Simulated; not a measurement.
# Re3Pb9, PBE: a self-consistent calculation at fixed positions

Program: an electronic-structure code (development build), plane waves with its own PAW datasets. The cell is a slab in vacuum. It was generated, and needn't be a real material.

## Input

Lengths are in Å, energies in eV and positions fractional. Keys for the starting density, mixing and convergence are left out.

```yaml
crystal:
  lattice:
    - [4.821083, 0.0, 0.0]
    - [-0.082144, -4.916165, 0.0]
    - [0.0, 0.0, 26.884531]
  atoms:
    - { symbol: Re, position: [0.92174, 0.006122, 0.133068] }
    - { symbol: Re, position: [0.905685, 0.034125, 0.315865] }
    - { symbol: Re, position: [0.736471, 0.061101, 0.506493] }
    - { symbol: Pb, position: [0.495423, 0.541227, 0.127744] }
    - { symbol: Pb, position: [0.347756, 0.508512, 0.329576] }
    - { symbol: Pb, position: [0.271832, 0.510111, 0.501351] }
    - { symbol: Pb, position: [0.478502, 0.996346, 0.044465] }
    - { symbol: Pb, position: [0.417569, 0.988792, 0.226528] }
    - { symbol: Pb, position: [0.352434, 0.037674, 0.411817] }
    - { symbol: Pb, position: [0.973831, 0.447303, 0.043225] }
    - { symbol: Pb, position: [0.952079, 0.458297, 0.237065] }
    - { symbol: Pb, position: [0.859309, 0.555596, 0.41114] }
kpoints:
  mp_grid: { grid: [4, 4, 1], shift: [0.5, 0.5, 0.0] }
magnetization:
  spin_polarized: false
scf:
  occupations: { method: fermi_dirac }
  lower_state_search: "off"
hamiltonian:
  pseudopotentials: { kind: paw }
  xc: pbe
basis:
  ecutwfc: 420
```

## Result

- Free energy: -139745.2756 eV per cell, -11645.4396 eV per atom (its zero depends on the PAW datasets)
- Energy extrapolated to zero smearing: -139744.9331 eV per cell
- Valence electrons: 171
- k-points at the start of the run: 8
- Spin: not polarised

Electrons near each atom are the smooth valence density's integral over a sphere (radii in Å: Re 1.40, Pb 1.40). The spheres may overlap, only waves up to 11 Å⁻¹ are summed, and the values aren't ionic charges.

| Atom | Electrons |
|---|---|
| Re 1 | 13.10 |
| Re 2 | 13.14 |
| Re 3 | 13.05 |
| Pb 4 | 11.96 |
| Pb 5 | 11.98 |
| Pb 6 | 11.90 |
| Pb 7 | 11.94 |
| Pb 8 | 11.91 |
| Pb 9 | 11.95 |
| Pb 10 | 11.93 |
| Pb 11 | 11.96 |
| Pb 12 | 11.96 |

Long-wave Fourier components of the smooth valence density, as its integral over the cell times exp(-iG·r), in electrons:

| h k l | d, Å | Re | Im |
|---|---|---|---|
| 0 0 1 | 26.884 | -15.5 | -95.8 |
| 0 0 2 | 13.442 | 17.6 | -3.37 |
| 0 0 3 | 8.961 | -10.1 | -29.9 |
| 0 0 4 | 6.721 | 11.6 | -15.0 |
| 0 0 5 | 5.377 | -17.0 | -11.6 |
| 0 1 0 | 4.916 | 3.71 | -7.54 |
| 0 1 1 | 4.836 | -0.36 | -0.85 |
| 0 1 -1 | 4.836 | 4.16 | 4.62 |
| 1 0 0 | 4.820 | 2.01 | 2.11 |
| 1 0 1 | 4.745 | -0.04 | -0.73 |
| 1 0 -1 | 4.745 | 0.39 | 8.59 |
| 0 1 2 | 4.617 | -1.61 | -6.60 |
| 0 1 -2 | 4.617 | -2.36 | 1.44 |
| 1 0 2 | 4.537 | 0.32 | 6.63 |

This state isn't known to be the ground state.
